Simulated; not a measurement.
# GdCa7O8, PBE +U: a self-consistent calculation at fixed positions

Program: an electronic-structure code (development build), plane waves with its own PAW datasets. The cell is a crystal's, with a point defect. It was generated, and needn't be a real material.

## Input

Lengths are in Å, energies in eV and positions fractional. Keys for the starting density, mixing and convergence are left out.

```yaml
crystal:
  lattice:
    - [0.0, 4.80064049, 4.80064049]
    - [4.80064049, 0.0, 4.80064049]
    - [4.80064049, 4.80064049, 0.0]
  atoms:
    - { symbol: Gd, position: [0.0, 0.0, 0.0], spin: -6.26 }
    - { symbol: Ca, position: [0.0, 0.0, 0.5] }
    - { symbol: Ca, position: [0.0, 0.5, 0.0] }
    - { symbol: Ca, position: [0.0, 0.5, 0.5] }
    - { symbol: Ca, position: [0.5, 0.0, 0.0] }
    - { symbol: Ca, position: [0.5, 0.0, 0.5] }
    - { symbol: Ca, position: [0.5, 0.5, 0.0] }
    - { symbol: Ca, position: [0.5, 0.5, 0.5] }
    - { symbol: O, position: [0.25, 0.25, 0.25] }
    - { symbol: O, position: [0.25, 0.25, 0.75] }
    - { symbol: O, position: [0.25, 0.75, 0.25] }
    - { symbol: O, position: [0.25, 0.75, 0.75] }
    - { symbol: O, position: [0.75, 0.25, 0.25] }
    - { symbol: O, position: [0.75, 0.25, 0.75] }
    - { symbol: O, position: [0.75, 0.75, 0.25] }
    - { symbol: O, position: [0.75, 0.75, 0.75] }
kpoints:
  mp_grid: { grid: [3, 3, 3], shift: [0.0, 0.0, 0.0] }
magnetization:
  spin_polarized: true
scf:
  occupations: { method: fermi_dirac }
  lower_state_search: "off"
hamiltonian:
  pseudopotentials: { kind: paw }
  xc: pbe
  hubbard:
    projectors: all-electron-ortho-atomic
    sites: [{ species: Gd, l: f, u_eff: 2.81 }]
basis:
  ecutwfc: 420
total_charge: 1
```

## Result

- Free energy: -26628.5140 eV per cell, -1664.2821 eV per atom (its zero depends on the PAW datasets)
- Valence electrons: 135
- Spin: collinear
- Total spin moment of the cell: about -7.0 μB

Electrons near each atom are the smooth valence density's integral over a sphere (radii in Å: Gd 1.40, Ca 1.40, O 0.95). The spheres may overlap, only waves up to 11 Å⁻¹ are summed, and the values aren't ionic charges. The spin moments are the program's own, from other spheres that don't overlap.

| Atom | Electrons | Spin moment, μB |
|---|---|---|
| Gd 1 | 15.75 | -6.86 |
| Ca 2 | 8.65 | 0.00 |
| Ca 3 | 8.65 | 0.00 |
| Ca 4 | 8.65 | 0.00 |
| Ca 5 | 8.65 | 0.00 |
| Ca 6 | 8.65 | 0.00 |
| Ca 7 | 8.65 | 0.00 |
| Ca 8 | 8.62 | 0.00 |
| O 9 | 5.65 | 0.00 |
| O 10 | 5.66 | 0.01 |
| O 11 | 5.66 | 0.01 |
| O 12 | 5.66 | 0.01 |
| O 13 | 5.66 | 0.01 |
| O 14 | 5.66 | 0.01 |
| O 15 | 5.66 | 0.01 |
| O 16 | 5.65 | 0.00 |

Eigenvalues of the Hubbard occupation matrices (spin up; spin down):

- Gd 1 4f: 0.00 0.01 0.01 0.01 0.02 0.02 0.02; 1.00 1.00 1.00 1.00 1.00 1.00 1.00

Long-wave Fourier components of the smooth valence density, as its integral over the cell times exp(-iG·r), in electrons:

| h k l | d, Å | Re | Im |
|---|---|---|---|
| 0 0 1 | 5.543 | 6.68 | 0.00 |
| 0 1 0 | 5.543 | 6.68 | 0.00 |
| 1 0 0 | 5.543 | 6.68 | 0.00 |
| 1 1 1 | 5.543 | 6.68 | 0.00 |
| 0 1 1 | 4.801 | 6.23 | 0.00 |
| 1 0 1 | 4.801 | 6.23 | 0.00 |
| 1 1 0 | 4.801 | 6.23 | 0.00 |
| 1 2 1 | 3.395 | 5.26 | 0.00 |
| 2 1 1 | 3.395 | 5.26 | 0.00 |
| 0 1 -1 | 3.395 | 5.26 | 0.00 |
| 1 0 -1 | 3.395 | 5.26 | 0.00 |
| 1 1 2 | 3.395 | 5.26 | 0.00 |
| 1 -1 0 | 3.395 | 5.26 | 0.00 |
| 0 1 2 | 2.895 | 4.60 | 0.00 |

This state isn't known to be the ground state.
